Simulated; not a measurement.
# Fe2F6Rb2, r2SCAN +U: a self-consistent calculation at fixed positions

Program: an electronic-structure code (development build), plane waves with its own PAW datasets. The cell is a known structure type with other elements put in, at an estimated volume. It was generated, and needn't be a real material.

## Input

Lengths are in Å, energies in eV and positions fractional. Keys for the starting density, mixing and convergence are left out.

```yaml
crystal:
  lattice:
    - [0.0, 4.12942477, 4.12942477]
    - [4.12942477, 0.0, 4.12942477]
    - [4.12942477, 4.12942477, 0.0]
  symmetry: { detect: false, time_reversal: true }
  atoms:
    - { symbol: Fe, position: [0.0, 0.0, 0.0], spin: 4.0 }
    - { symbol: Fe, position: [0.5, 0.5, 0.5], spin: -4.0 }
    - { symbol: F, position: [0.75, 0.25, 0.25] }
    - { symbol: F, position: [0.25, 0.75, 0.75] }
    - { symbol: F, position: [0.25, 0.75, 0.25] }
    - { symbol: F, position: [0.75, 0.25, 0.75] }
    - { symbol: F, position: [0.25, 0.25, 0.75] }
    - { symbol: F, position: [0.75, 0.75, 0.25] }
    - { symbol: Rb, position: [0.25, 0.25, 0.25] }
    - { symbol: Rb, position: [0.75, 0.75, 0.75] }
kpoints:
  mp_grid: { grid: [4, 4, 4], shift: [0.0, 0.0, 0.0] }
magnetization:
  spin_polarized: true
scf:
  occupations: { method: gaussian, width: 0.0196 }
hamiltonian:
  pseudopotentials: { kind: paw }
  xc: r2scan
  hubbard:
    projectors: all-electron-ortho-atomic
    sites: [{ species: Fe, l: d, u_eff: 3.49 }]
basis:
  ecutwfc: 500
```

## Result

- Free energy: -20394.7712 eV per cell, -2039.4771 eV per atom (its zero depends on the PAW datasets)
- Energy extrapolated to zero smearing: -20394.7712 eV per cell
- Valence electrons: 92
- k-points at the start of the run: 36
- Spin: collinear
- Total spin moment of the cell: about 0.0 μB

Electrons near each atom are the smooth valence density's integral over a sphere (radii in Å: Fe 1.40, F 0.96, Rb 1.40). The spheres may overlap, only waves up to 11 Å⁻¹ are summed, and the values aren't ionic charges. The spin moments are the program's own, from other spheres that don't overlap.

| Atom | Electrons | Spin moment, μB |
|---|---|---|
| Fe 1 | 15.36 | 3.49 |
| Fe 2 | 15.36 | -3.49 |
| F 3 | 6.77 | 0.00 |
| F 4 | 6.77 | 0.00 |
| F 5 | 6.77 | -0.01 |
| F 6 | 6.77 | -0.01 |
| F 7 | 6.77 | 0.01 |
| F 8 | 6.77 | 0.01 |
| Rb 9 | 7.50 | 0.00 |
| Rb 10 | 7.50 | 0.00 |

Long-wave Fourier components of the smooth valence density, as its integral over the cell times exp(-iG·r), in electrons:

| h k l | d, Å | Re | Im |
|---|---|---|---|
| 0 0 1 | 4.768 | -0.03 | 0.00 |
| 0 1 0 | 4.768 | 0.03 | 0.00 |
| 0 1 1 | 4.129 | 26.8 | 0.00 |
| 1 0 1 | 4.129 | 26.8 | 0.00 |
| 1 1 0 | 4.129 | 26.8 | 0.00 |
| 0 1 -1 | 2.920 | 19.4 | 0.00 |
| 1 0 -1 | 2.920 | 19.3 | 0.00 |
| 1 1 2 | 2.920 | 19.5 | 0.00 |
| 1 2 1 | 2.920 | 19.5 | 0.00 |
| 1 -1 0 | 2.920 | 19.3 | 0.00 |
| 2 1 1 | 2.920 | 19.4 | 0.00 |
| 0 1 2 | 2.490 | -0.09 | 0.00 |
| 0 2 1 | 2.490 | 0.14 | 0.00 |
| 1 0 2 | 2.490 | -0.17 | 0.00 |

This state isn't known to be the ground state.
